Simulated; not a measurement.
# MnBi2Se4, PBE: a self-consistent calculation at fixed positions

Program: an electronic-structure code (development build), plane waves with its own PAW datasets. The cell is a known structure type with other elements put in, then strained and with its atoms displaced. It was generated, and needn't be a real material.

## Input

Lengths are in Å, energies in eV and positions fractional. Keys for the starting density, mixing and convergence are left out.

```yaml
crystal:
  lattice:
    - [2.156204, 3.723878, -0.04686]
    - [-2.091928, 3.686769, 0.062714]
    - [-0.366219, -2.441414, 13.095409]
  atoms:
    - { symbol: Mn, position: [0.016202, 0.029612, 0.006025] }
    - { symbol: Bi, position: [0.431562, 0.31658, 0.266397] }
    - { symbol: Bi, position: [0.666822, 0.528026, 0.707177] }
    - { symbol: Se, position: [0.177638, 0.013426, 0.378425] }
    - { symbol: Se, position: [0.882365, 0.831506, 0.585583] }
    - { symbol: Se, position: [0.343053, 0.201735, 0.90274] }
    - { symbol: Se, position: [0.694302, 0.669211, 0.11389] }
kpoints:
  mp_grid: { grid: [5, 5, 2], shift: [0.5, 0.0, 0.5] }
magnetization:
  spin_polarized: false
scf:
  occupations: { method: fermi_dirac }
  lower_state_search: "off"
hamiltonian:
  pseudopotentials: { kind: paw }
  xc: pbe
basis:
  ecutwfc: 420
```

## Result

- Free energy: -50567.7238 eV per cell, -7223.9605 eV per atom (its zero depends on the PAW datasets)
- Energy extrapolated to zero smearing: -50567.5627 eV per cell
- Valence electrons: 109
- k-points at the start of the run: 25
- Spin: not polarised

Electrons near each atom are the smooth valence density's integral over a sphere (radii in Å: Mn 1.40, Bi 1.40, Se 1.40). The spheres may overlap, only waves up to 11 Å⁻¹ are summed, and the values aren't ionic charges.

| Atom | Electrons |
|---|---|
| Mn 1 | 13.98 |
| Bi 2 | 12.63 |
| Bi 3 | 12.60 |
| Se 4 | 14.90 |
| Se 5 | 14.84 |
| Se 6 | 14.84 |
| Se 7 | 14.89 |

Long-wave Fourier components of the smooth valence density, as its integral over the cell times exp(-iG·r), in electrons:

| h k l | d, Å | Re | Im |
|---|---|---|---|
| 0 0 1 | 13.087 | 9.25 | -5.09 |
| 0 0 2 | 6.544 | 4.93 | -3.91 |
| 0 0 3 | 4.362 | 21.7 | 6.32 |
| 1 1 -1 | 3.687 | -2.10 | -4.91 |
| 1 0 0 | 3.679 | 1.65 | 1.55 |
| 1 0 -1 | 3.675 | 3.55 | -5.09 |
| 0 1 0 | 3.655 | 14.0 | -0.46 |
| 1 1 0 | 3.644 | -3.87 | -8.09 |
| 0 1 -1 | 3.563 | 1.37 | -6.58 |
| 0 1 1 | 3.479 | -3.75 | -16.0 |
| 1 1 -2 | 3.460 | -0.82 | -1.06 |
| 1 0 1 | 3.422 | -16.1 | 1.50 |
| 1 0 -2 | 3.412 | -18.0 | 2.16 |
| 1 1 1 | 3.357 | -10.4 | -10.9 |

This state isn't known to be the ground state.
